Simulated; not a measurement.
# Bi2Os4, PBE: a self-consistent calculation at fixed positions

Program: an electronic-structure code (development build), plane waves with its own PAW datasets. The cell is a known structure type with other elements put in, at an estimated volume. It was generated, and needn't be a real material.

## Input

Lengths are in Å, energies in eV and positions fractional. Keys for the starting density, mixing and convergence are left out.

```yaml
crystal:
  lattice:
    - [3.53140704, 0.0, 0.0]
    - [0.0, 3.53140704, 0.0]
    - [0.0, 0.0, 10.02304686]
  atoms:
    - { symbol: Bi, position: [0.25, 0.75, 0.25] }
    - { symbol: Bi, position: [0.75, 0.25, 0.75] }
    - { symbol: Os, position: [0.25, 0.25, 0.3904] }
    - { symbol: Os, position: [0.25, 0.25, 0.8904] }
    - { symbol: Os, position: [0.75, 0.75, 0.6096] }
    - { symbol: Os, position: [0.75, 0.75, 0.1096] }
kpoints:
  mp_grid: { grid: [5, 5, 2], shift: [0.5, 0.5, 0.5] }
magnetization:
  spin_polarized: false
scf:
  occupations: { method: fermi_dirac }
  lower_state_search: "off"
hamiltonian:
  pseudopotentials: { kind: paw }
  xc: pbe
basis:
  ecutwfc: 420
```

## Result

- Free energy: -70305.5206 eV per cell, -11717.5868 eV per atom (its zero depends on the PAW datasets)
- Energy extrapolated to zero smearing: -70305.3583 eV per cell
- Valence electrons: 94
- k-points at the start of the run: 6
- Spin: not polarised

Electrons near each atom are the smooth valence density's integral over a sphere (radii in Å: Bi 1.40, Os 1.40). The spheres may overlap, only waves up to 11 Å⁻¹ are summed, and the values aren't ionic charges.

| Atom | Electrons |
|---|---|
| Bi 1 | 14.31 |
| Bi 2 | 14.31 |
| Os 3 | 15.15 |
| Os 4 | 15.15 |
| Os 5 | 15.15 |
| Os 6 | 15.15 |

Long-wave Fourier components of the smooth valence density, as its integral over the cell times exp(-iG·r), in electrons:

| h k l | d, Å | Re | Im |
|---|---|---|---|
| 0 0 2 | 5.011 | -13.3 | 0.00 |
| 0 1 1 | 3.331 | 17.5 | 0.00 |
| 0 1 -1 | 3.331 | -17.5 | 0.00 |
| 1 0 1 | 3.331 | -17.5 | 0.00 |
| 1 0 -1 | 3.331 | 17.5 | 0.00 |
| 0 1 2 | 2.887 | 34.4 | 0.00 |
| 0 1 -2 | 2.887 | -34.4 | 0.00 |
| 1 0 2 | 2.887 | 34.4 | 0.00 |
| 1 0 -2 | 2.887 | -34.4 | 0.00 |
| 0 0 4 | 2.506 | -14.9 | 0.00 |
| 1 1 0 | 2.497 | -16.8 | 0.00 |
| 1 -1 0 | 2.497 | 16.8 | 0.00 |
| 0 1 3 | 2.427 | -12.0 | 0.00 |
| 0 1 -3 | 2.427 | 12.0 | 0.00 |

This state isn't known to be the ground state.
